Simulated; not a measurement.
# Y3Co9, PBE: a self-consistent calculation at fixed positions

Program: an electronic-structure code (development build), plane waves with its own PAW datasets. The cell is strained, with displaced atoms. It was generated, and needn't be a real material.

## Input

Lengths are in Å, energies in eV and positions fractional. Keys for the starting density, mixing and convergence are left out.

```yaml
crystal:
  lattice:
    - [4.965173, -0.021748, -0.027544]
    - [-2.501421, 4.363169, 0.068184]
    - [-2.533491, 1.563434, 8.125284]
  atoms:
    - { symbol: "Y", position: [0.997118, 0.985978, 0.98497] }
    - { symbol: Co, position: [0.509138, 0.51427, 0.502684] }
    - { symbol: "Y", position: [0.106463, 0.876641, 0.39233] }
    - { symbol: "Y", position: [0.893609, 0.154805, 0.587411] }
    - { symbol: Co, position: [0.329421, 0.655432, 0.008383] }
    - { symbol: Co, position: [0.675758, 0.307744, 0.016024] }
    - { symbol: Co, position: [0.609423, 0.438484, 0.249934] }
    - { symbol: Co, position: [0.633325, 0.966468, 0.236134] }
    - { symbol: Co, position: [0.081793, 0.412305, 0.252232] }
    - { symbol: Co, position: [0.425223, 0.590834, 0.755286] }
    - { symbol: Co, position: [0.947651, 0.595568, 0.762756] }
    - { symbol: Co, position: [0.407008, 0.050186, 0.762072] }
kpoints:
  mp_grid: { grid: [4, 4, 3], shift: [0.5, 0.5, 0.5] }
magnetization:
  spin_polarized: false
scf:
  occupations: { method: fermi_dirac }
  lower_state_search: "off"
hamiltonian:
  pseudopotentials: { kind: paw }
  xc: pbe
basis:
  ecutwfc: 420
```

## Result

- Free energy: -57681.7059 eV per cell, -4806.8088 eV per atom (its zero depends on the PAW datasets)
- Energy extrapolated to zero smearing: -57681.3355 eV per cell
- Valence electrons: 186
- k-points at the start of the run: 24
- Spin: not polarised

Electrons near each atom are the smooth valence density's integral over a sphere (radii in Å: Y 1.40, Co 1.39). The spheres may overlap, only waves up to 11 Å⁻¹ are summed, and the values aren't ionic charges.

| Atom | Electrons |
|---|---|
| Y 1 | 8.97 |
| Co 2 | 16.74 |
| Y 3 | 9.22 |
| Y 4 | 9.04 |
| Co 5 | 16.84 |
| Co 6 | 16.99 |
| Co 7 | 16.91 |
| Co 8 | 17.16 |
| Co 9 | 17.03 |
| Co 10 | 16.84 |
| Co 11 | 16.89 |
| Co 12 | 16.89 |

Long-wave Fourier components of the smooth valence density, as its integral over the cell times exp(-iG·r), in electrons:

| h k l | d, Å | Re | Im |
|---|---|---|---|
| 0 0 1 | 8.091 | 14.2 | -2.35 |
| 1 -1 -1 | 4.277 | -39.8 | 1.80 |
| 0 1 0 | 4.264 | -33.1 | 0.99 |
| 1 0 0 | 4.233 | -28.7 | 4.16 |
| 0 1 1 | 4.129 | -14.0 | 1.50 |
| 1 -1 0 | 4.049 | -12.0 | 4.17 |
| 1 0 -1 | 4.047 | -20.2 | 1.92 |
| 0 0 2 | 4.046 | -31.0 | 0.43 |
| 1 -1 -2 | 3.561 | 5.50 | -1.54 |
| 1 0 1 | 3.511 | 15.4 | -2.31 |
| 0 1 -1 | 3.495 | 17.4 | -1.68 |
| 0 1 2 | 3.281 | -6.85 | -0.81 |
| 1 0 -2 | 3.213 | -9.36 | -6.02 |
| 1 -1 1 | 3.196 | -10.1 | -1.07 |

This state isn't known to be the ground state.
